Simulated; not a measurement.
# F11Br2Au2, r2SCAN: a self-consistent calculation at fixed positions

Program: an electronic-structure code (development build), plane waves with its own PAW datasets. The cell is a crystal's, with a point defect. It was generated, and needn't be a real material.

## Input

Lengths are in Å, energies in eV and positions fractional. Keys for the starting density, mixing and convergence are left out.

```yaml
crystal:
  lattice:
    - [5.186575, -0.10977, 0.106849]
    - [-0.118173, 5.485972, 0.044924]
    - [-1.484885, 0.101066, 8.206691]
  atoms:
    - { symbol: F, position: [0.341268, 0.027544, 0.291205] }
    - { symbol: F, position: [0.670951, 0.540398, 0.720974] }
    - { symbol: F, position: [0.805091, 0.933167, 0.425784] }
    - { symbol: F, position: [0.20417, 0.432313, 0.5929] }
    - { symbol: F, position: [0.703643, 0.448823, 0.383136] }
    - { symbol: F, position: [0.292465, 0.951409, 0.61466] }
    - { symbol: F, position: [0.293078, 0.034482, 0.954777] }
    - { symbol: F, position: [0.689332, 0.48746, 0.056385] }
    - { symbol: F, position: [0.13998, 0.437418, 0.917647] }
    - { symbol: F, position: [0.828053, 0.88517, 0.097091] }
    - { symbol: Br, position: [0.439299, 0.237832, 0.697207] }
    - { symbol: Br, position: [0.552487, 0.717438, 0.358801] }
    - { symbol: Au, position: [0.215353, 0.232654, 0.067462] }
    - { symbol: Au, position: [0.748043, 0.755483, 0.900529] }
    - { symbol: F, position: [0.234761, 0.546523, 0.223525] }
kpoints:
  mp_grid: { grid: [4, 4, 3], shift: [0.0, 0.0, 0.0] }
magnetization:
  spin_polarized: false
scf:
  occupations: { method: fermi_dirac, width: 0.0132 }
  lower_state_search: "off"
hamiltonian:
  pseudopotentials: { kind: paw }
  xc: r2scan
basis:
  ecutwfc: 500
```

## Result

- Free energy: -40794.6238 eV per cell, -2719.6416 eV per atom (its zero depends on the PAW datasets)
- Energy extrapolated to zero smearing: -40794.6195 eV per cell
- Valence electrons: 129
- k-points at the start of the run: 26
- Spin: not polarised

Electrons near each atom are the smooth valence density's integral over a sphere (radii in Å: F 0.96, Br 1.40, Au 1.40). The spheres may overlap, only waves up to 11 Å⁻¹ are summed, and the values aren't ionic charges.

| Atom | Electrons |
|---|---|
| F 1 | 6.68 |
| F 2 | 6.77 |
| F 3 | 6.71 |
| F 4 | 6.67 |
| F 5 | 6.76 |
| F 6 | 6.66 |
| F 7 | 7.20 |
| F 8 | 6.67 |
| F 9 | 6.96 |
| F 10 | 6.81 |
| Br 11 | 6.65 |
| Br 12 | 7.11 |
| Au 13 | 19.76 |
| Au 14 | 18.34 |
| F 15 | 6.70 |

Long-wave Fourier components of the smooth valence density, as its integral over the cell times exp(-iG·r), in electrons:

| h k l | d, Å | Re | Im |
|---|---|---|---|
| 0 0 1 | 8.235 | 25.1 | -3.11 |
| 0 1 0 | 5.482 | -5.66 | 2.30 |
| 1 0 0 | 5.120 | -8.22 | -5.53 |
| 1 0 -1 | 4.691 | 15.2 | -0.72 |
| 0 1 1 | 4.600 | -5.27 | -7.70 |
| 0 1 -1 | 4.527 | 3.59 | 2.08 |
| 0 0 2 | 4.117 | 15.6 | 1.27 |
| 1 0 1 | 4.071 | 3.64 | -3.56 |
| 1 -1 0 | 3.817 | 36.3 | -7.18 |
| 1 1 0 | 3.671 | -36.6 | -10.9 |
| 1 -1 -1 | 3.648 | 17.4 | -2.99 |
| 1 0 -2 | 3.487 | 37.0 | 4.26 |
| 1 1 -1 | 3.486 | -27.1 | 3.88 |
| 0 1 2 | 3.320 | -12.3 | -3.71 |

This state isn't known to be the ground state.
